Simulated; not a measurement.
# SePtN6, a composed functional: a self-consistent calculation at fixed positions

Program: an electronic-structure code (development build), plane waves with its own PAW datasets. The cell is a known structure type with other elements put in, then strained and with its atoms displaced. It was generated, and needn't be a real material.

## Input

Lengths are in Å, energies in eV and positions fractional. Keys for the starting density, mixing and convergence are left out.

```yaml
crystal:
  lattice:
    - [4.970208, 0.014621, -0.015145]
    - [-2.472442, 4.345846, 0.078212]
    - [-0.022787, -2.82484, 4.845263]
  atoms:
    - { symbol: Se, position: [0.010738, 0.980869, 0.975668] }
    - { symbol: Pt, position: [0.498456, 0.995292, 0.47624] }
    - { symbol: "N", position: [0.243888, 0.158208, 0.718541] }
    - { symbol: "N", position: [0.571555, 0.857669, 0.754083] }
    - { symbol: "N", position: [0.872566, 0.418284, 0.75019] }
    - { symbol: "N", position: [0.735343, 0.858174, 0.297295] }
    - { symbol: "N", position: [0.449771, 0.149643, 0.250477] }
    - { symbol: "N", position: [0.100731, 0.56081, 0.262217] }
kpoints:
  mp_grid: { grid: [4, 5, 4], shift: [0.0, 0.5, 0.5] }
magnetization:
  spin_polarized: false
scf:
  occupations: { method: fermi_dirac }
  lower_state_search: "off"
hamiltonian:
  pseudopotentials: { kind: paw }
  xc: { exchange: { rpw86: 0.57, rpbe: 0.43 }, correlation: pbe }
basis:
  ecutwfc: 420
```

## Result

- Free energy: -20366.1246 eV per cell, -2545.7656 eV per atom (its zero depends on the PAW datasets)
- Energy extrapolated to zero smearing: -20365.9968 eV per cell
- Valence electrons: 64
- k-points at the start of the run: 40
- Spin: not polarised

Electrons near each atom are the smooth valence density's integral over a sphere (radii in Å: Se 1.40, Pt 1.40, N 1.02). The spheres may overlap, only waves up to 11 Å⁻¹ are summed, and the values aren't ionic charges.

| Atom | Electrons |
|---|---|
| Se 1 | 14.78 |
| Pt 2 | 18.45 |
| N 3 | 4.50 |
| N 4 | 4.46 |
| N 5 | 4.55 |
| N 6 | 4.73 |
| N 7 | 4.70 |
| N 8 | 4.51 |

Long-wave Fourier components of the smooth valence density, as its integral over the cell times exp(-iG·r), in electrons:

| h k l | d, Å | Re | Im |
|---|---|---|---|
| 0 0 1 | 4.890 | -3.28 | 0.00 |
| 1 0 0 | 4.162 | -2.34 | 0.03 |
| 1 -1 0 | 4.154 | -4.47 | -1.38 |
| 0 1 -1 | 4.136 | -4.79 | 0.79 |
| 0 1 0 | 3.796 | 26.7 | 1.01 |
| 1 0 -1 | 3.710 | 24.0 | -4.73 |
| 1 -1 1 | 3.679 | 21.9 | 1.77 |
| 1 -1 -1 | 2.821 | 19.3 | -6.16 |
| 1 0 1 | 2.813 | 19.5 | 2.56 |
| 0 1 -2 | 2.761 | 20.6 | -3.68 |
| 1 1 -1 | 2.512 | 8.56 | -2.76 |
| 1 -2 1 | 2.499 | 11.7 | -0.85 |
| 2 -1 0 | 2.485 | 10.9 | -3.26 |
| 0 1 1 | 2.470 | 2.16 | 0.78 |

This state isn't known to be the ground state.
